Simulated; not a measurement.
# Se2TlSi2, r2SCAN: a self-consistent calculation at fixed positions

Program: an electronic-structure code (development build), plane waves with its own PAW datasets. The cell is a known structure type with other elements put in, at an estimated volume. It was generated, and needn't be a real material.

## Input

Lengths are in Å, energies in eV and positions fractional. Keys for the starting density, mixing and convergence are left out.

```yaml
crystal:
  lattice:
    - [0.0, 4.059916, 0.0]
    - [4.059916, 0.0, 0.0]
    - [2.029958, 2.029958, -7.003042]
  atoms:
    - { symbol: Se, position: [0.36, 0.36, 0.28] }
    - { symbol: Se, position: [0.64, 0.64, 0.72] }
    - { symbol: Tl, position: [0.0, 0.0, 0.0] }
    - { symbol: Si, position: [0.75, 0.25, 0.5] }
    - { symbol: Si, position: [0.25, 0.75, 0.5] }
kpoints:
  mp_grid: { grid: [5, 5, 3], shift: [0.0, 0.0, 0.0] }
magnetization:
  spin_polarized: false
scf:
  occupations: { method: tetrahedron }
  lower_state_search: "off"
hamiltonian:
  pseudopotentials: { kind: paw }
  xc: r2scan
basis:
  ecutwfc: 500
```

## Result

- Free energy: -23689.9111 eV per cell, -4737.9822 eV per atom (its zero depends on the PAW datasets)
- Valence electrons: 53
- k-points at the start of the run: 24
- Spin: not polarised

Electrons near each atom are the smooth valence density's integral over a sphere (radii in Å: Se 1.40, Tl 1.40, Si 1.40). The spheres may overlap, only waves up to 11 Å⁻¹ are summed, and the values aren't ionic charges.

| Atom | Electrons |
|---|---|
| Se 1 | 15.07 |
| Se 2 | 15.07 |
| Tl 3 | 11.16 |
| Si 4 | 3.25 |
| Si 5 | 3.25 |

Long-wave Fourier components of the smooth valence density, as its integral over the cell times exp(-iG·r), in electrons:

| h k l | d, Å | Re | Im |
|---|---|---|---|
| 0 0 1 | 7.003 | -0.39 | 0.00 |
| 0 1 0 | 3.899 | -7.23 | 0.00 |
| 0 1 1 | 3.899 | -7.23 | 0.00 |
| 1 0 0 | 3.899 | -7.23 | 0.00 |
| 1 0 1 | 3.899 | -7.23 | 0.00 |
| 0 0 2 | 3.502 | -11.1 | 0.00 |
| 0 1 2 | 3.064 | 26.4 | 0.00 |
| 0 1 -1 | 3.064 | 26.4 | 0.00 |
| 1 0 2 | 3.064 | 26.4 | 0.00 |
| 1 0 -1 | 3.064 | 26.4 | 0.00 |
| 1 1 1 | 2.871 | 25.9 | 0.00 |
| 1 -1 0 | 2.871 | 25.9 | 0.00 |
| 1 1 0 | 2.656 | 3.58 | 0.00 |
| 1 1 2 | 2.656 | 3.58 | 0.00 |

This state isn't known to be the ground state.
